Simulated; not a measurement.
# Pb2Ni2I4Br2, PBE: a self-consistent calculation at fixed positions

Program: an electronic-structure code (development build), plane waves with its own PAW datasets. The cell is a known structure type with other elements put in, then strained and with its atoms displaced. It was generated, and needn't be a real material.

## Input

Lengths are in Å, energies in eV and positions fractional. Keys for the starting density, mixing and convergence are left out.

```yaml
crystal:
  lattice:
    - [5.425068, -3.2e-05, -0.001956]
    - [-8.7e-05, 14.619839, 0.001671]
    - [-0.198179, 0.000564, 4.924086]
  atoms:
    - { symbol: Pb, position: [0.001828, 0.004417, 0.513086] }
    - { symbol: Pb, position: [0.014286, 0.4952, 0.506013] }
    - { symbol: Ni, position: [0.327088, 0.256248, 0.501685] }
    - { symbol: Ni, position: [0.648726, 0.752948, 0.530558] }
    - { symbol: I, position: [0.993803, 0.149128, 0.011961] }
    - { symbol: I, position: [0.991912, 0.644002, 0.020853] }
    - { symbol: I, position: [0.99236, 0.854666, 0.995318] }
    - { symbol: I, position: [0.016021, 0.354085, 0.999273] }
    - { symbol: Br, position: [0.490787, 0.996556, 0.505482] }
    - { symbol: Br, position: [0.510577, 0.500881, 0.501242] }
kpoints:
  mp_grid: { grid: [4, 2, 4], shift: [0.0, 0.5, 0.0] }
magnetization:
  spin_polarized: false
scf:
  occupations: { method: fermi_dirac }
  lower_state_search: "off"
hamiltonian:
  pseudopotentials: { kind: paw }
  xc: pbe
basis:
  ecutwfc: 420
```

## Result

- Free energy: -71106.1866 eV per cell, -7110.6187 eV per atom (its zero depends on the PAW datasets)
- Energy extrapolated to zero smearing: -71105.8880 eV per cell
- Valence electrons: 146
- k-points at the start of the run: 16
- Spin: not polarised

Electrons near each atom are the smooth valence density's integral over a sphere (radii in Å: Pb 1.40, Ni 1.38, I 1.40, Br 1.40). The spheres may overlap, only waves up to 11 Å⁻¹ are summed, and the values aren't ionic charges.

| Atom | Electrons |
|---|---|
| Pb 1 | 11.91 |
| Pb 2 | 11.91 |
| Ni 3 | 16.78 |
| Ni 4 | 16.75 |
| I 5 | 15.07 |
| I 6 | 15.06 |
| I 7 | 15.05 |
| I 8 | 15.07 |
| Br 9 | 6.13 |
| Br 10 | 6.13 |

Long-wave Fourier components of the smooth valence density, as its integral over the cell times exp(-iG·r), in electrons:

| h k l | d, Å | Re | Im |
|---|---|---|---|
| 0 1 0 | 14.620 | -0.74 | -0.93 |
| 0 2 0 | 7.310 | -13.2 | 2.31 |
| 1 0 0 | 5.421 | 50.8 | -1.86 |
| 1 -1 0 | 5.082 | 28.8 | 5.21 |
| 1 1 0 | 5.082 | -29.0 | -0.94 |
| 0 0 1 | 4.924 | -7.93 | 2.34 |
| 0 3 0 | 4.873 | 0.54 | -0.13 |
| 0 1 1 | 4.667 | -2.43 | 1.77 |
| 0 1 -1 | 4.666 | 2.64 | -0.90 |
| 1 -2 0 | 4.354 | 10.7 | 1.14 |
| 1 2 0 | 4.354 | 15.6 | -0.84 |
| 0 2 1 | 4.084 | -13.8 | -2.93 |
| 0 2 -1 | 4.083 | -7.71 | -0.56 |
| 1 0 -1 | 3.721 | 54.7 | 5.60 |

This state isn't known to be the ground state.
